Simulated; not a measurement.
# Hf2Mg4, PBE: a self-consistent calculation at fixed positions

Program: an electronic-structure code (development build), plane waves with its own PAW datasets. The cell is a known structure type with other elements put in, at an estimated volume. It was generated, and needn't be a real material.

## Input

Lengths are in Å, energies in eV and positions fractional. Keys for the starting density, mixing and convergence are left out.

```yaml
crystal:
  lattice:
    - [0.0, 3.936137, 3.936137]
    - [3.936137, 0.0, 3.936137]
    - [3.936137, 3.936137, 0.0]
  atoms:
    - { symbol: Hf, position: [0.0, 0.0, 0.0] }
    - { symbol: Hf, position: [0.25, 0.25, 0.25] }
    - { symbol: Mg, position: [0.625, 0.625, 0.625] }
    - { symbol: Mg, position: [0.125, 0.625, 0.625] }
    - { symbol: Mg, position: [0.625, 0.625, 0.125] }
    - { symbol: Mg, position: [0.625, 0.125, 0.625] }
kpoints:
  mp_grid: { grid: [4, 4, 4], shift: [0.0, 0.0, 0.0] }
magnetization:
  spin_polarized: false
scf:
  occupations: { method: fermi_dirac, width: 0.1 }
  lower_state_search: "off"
hamiltonian:
  pseudopotentials: { kind: paw }
  xc: pbe
basis:
  ecutwfc: 420
```

## Result

- Free energy: -39136.5314 eV per cell, -6522.7552 eV per atom (its zero depends on the PAW datasets)
- Energy extrapolated to zero smearing: -39136.3900 eV per cell
- Valence electrons: 92
- k-points at the start of the run: 8
- Spin: not polarised

Electrons near each atom are the smooth valence density's integral over a sphere (radii in Å: Hf 1.40, Mg 1.40). The spheres may overlap, only waves up to 11 Å⁻¹ are summed, and the values aren't ionic charges.

| Atom | Electrons |
|---|---|
| Hf 1 | 23.76 |
| Hf 2 | 23.76 |
| Mg 3 | 9.18 |
| Mg 4 | 9.18 |
| Mg 5 | 9.18 |
| Mg 6 | 9.18 |

Long-wave Fourier components of the smooth valence density, as its integral over the cell times exp(-iG·r), in electrons:

| h k l | d, Å | Re | Im |
|---|---|---|---|
| 0 1 0 | 4.545 | 9.54 | -9.54 |
| 1 0 0 | 4.545 | 9.54 | -9.54 |
| 1 1 1 | 4.545 | 9.54 | 9.54 |
| 0 0 1 | 4.545 | 9.54 | -9.54 |
| 1 -1 0 | 2.783 | 32.7 | 0.00 |
| 0 1 -1 | 2.783 | 32.7 | 0.00 |
| 1 0 -1 | 2.783 | 32.7 | 0.00 |
| 1 2 1 | 2.783 | 32.7 | 0.00 |
| 2 1 1 | 2.783 | 32.7 | 0.00 |
| 1 1 2 | 2.783 | 32.7 | 0.00 |
| 1 2 0 | 2.374 | 23.4 | 23.4 |
| 1 -1 1 | 2.374 | 23.4 | -23.4 |
| 1 -1 -1 | 2.374 | 23.4 | 23.4 |
| 2 1 0 | 2.374 | 23.4 | 23.4 |

This state isn't known to be the ground state.
